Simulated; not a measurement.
# Cu2ZnSnS4, PBE: a self-consistent calculation at fixed positions

Program: an electronic-structure code (development build), plane waves with its own PAW datasets. The cell matches entry 4328658 of the Crystallography Open Database, at 1.019 times its volume per atom.

## Input

Lengths are in Å, energies in eV and positions fractional. Keys for the starting density, mixing and convergence are left out.

```yaml
crystal:
  lattice:
    - [0.0, 5.468894, 0.0]
    - [5.468894, 0.0, 0.0]
    - [2.734447, 2.734447, -5.459434]
  atoms:
    - { symbol: Cu, position: [0.0, 0.0, 0.0] }
    - { symbol: Cu, position: [0.75, 0.25, 0.5] }
    - { symbol: Zn, position: [0.25, 0.75, 0.5] }
    - { symbol: Sn, position: [0.5, 0.5, 0.0] }
    - { symbol: S, position: [0.37161, 0.88441, 0.74358] }
    - { symbol: S, position: [0.11559, 0.11519, 0.25642] }
    - { symbol: S, position: [0.88481, 0.37201, 0.74358] }
    - { symbol: S, position: [0.62799, 0.62839, 0.25642] }
kpoints:
  mp_grid: { grid: [4, 4, 4], shift: [0.0, 0.0, 0.5] }
magnetization:
  spin_polarized: false
scf:
  occupations: { method: fermi_dirac }
  lower_state_search: "off"
hamiltonian:
  pseudopotentials: { kind: paw }
  xc: pbe
basis:
  ecutwfc: 420
```

## Result

- Free energy: -26205.4932 eV per cell, -3275.6867 eV per atom (its zero depends on the PAW datasets)
- Energy extrapolated to zero smearing: -26205.4914 eV per cell
- Valence electrons: 88
- k-points at the start of the run: 12
- Spin: not polarised

Electrons near each atom are the smooth valence density's integral over a sphere (radii in Å: Cu 1.40, Zn 1.40, Sn 1.40, S 1.32). The spheres may overlap, only waves up to 11 Å⁻¹ are summed, and the values aren't ionic charges.

| Atom | Electrons |
|---|---|
| Cu 1 | 18.67 |
| Cu 2 | 18.68 |
| Zn 3 | 11.48 |
| Sn 4 | 12.38 |
| S 5 | 5.44 |
| S 6 | 5.44 |
| S 7 | 5.44 |
| S 8 | 5.44 |

Long-wave Fourier components of the smooth valence density, as its integral over the cell times exp(-iG·r), in electrons:

| h k l | d, Å | Re | Im |
|---|---|---|---|
| 0 0 1 | 5.459 | 0.15 | 0.00 |
| 0 1 0 | 4.890 | 6.58 | -6.77 |
| 0 1 1 | 4.890 | 6.58 | 6.77 |
| 1 0 0 | 4.890 | 6.58 | 6.77 |
| 1 0 1 | 4.890 | 6.58 | -6.77 |
| 1 1 1 | 3.867 | 0.20 | 0.00 |
| 1 -1 0 | 3.867 | 0.20 | 0.00 |
| 1 1 0 | 3.156 | 46.8 | -11.4 |
| 1 1 2 | 3.156 | 46.8 | 11.4 |
| 1 -1 1 | 3.156 | 46.8 | -11.4 |
| 1 -1 -1 | 3.156 | 46.8 | 11.4 |
| 0 1 2 | 3.030 | 6.25 | -6.23 |
| 0 1 -1 | 3.030 | 6.25 | 6.23 |
| 1 0 2 | 3.030 | 6.25 | 6.23 |

This state isn't known to be the ground state.
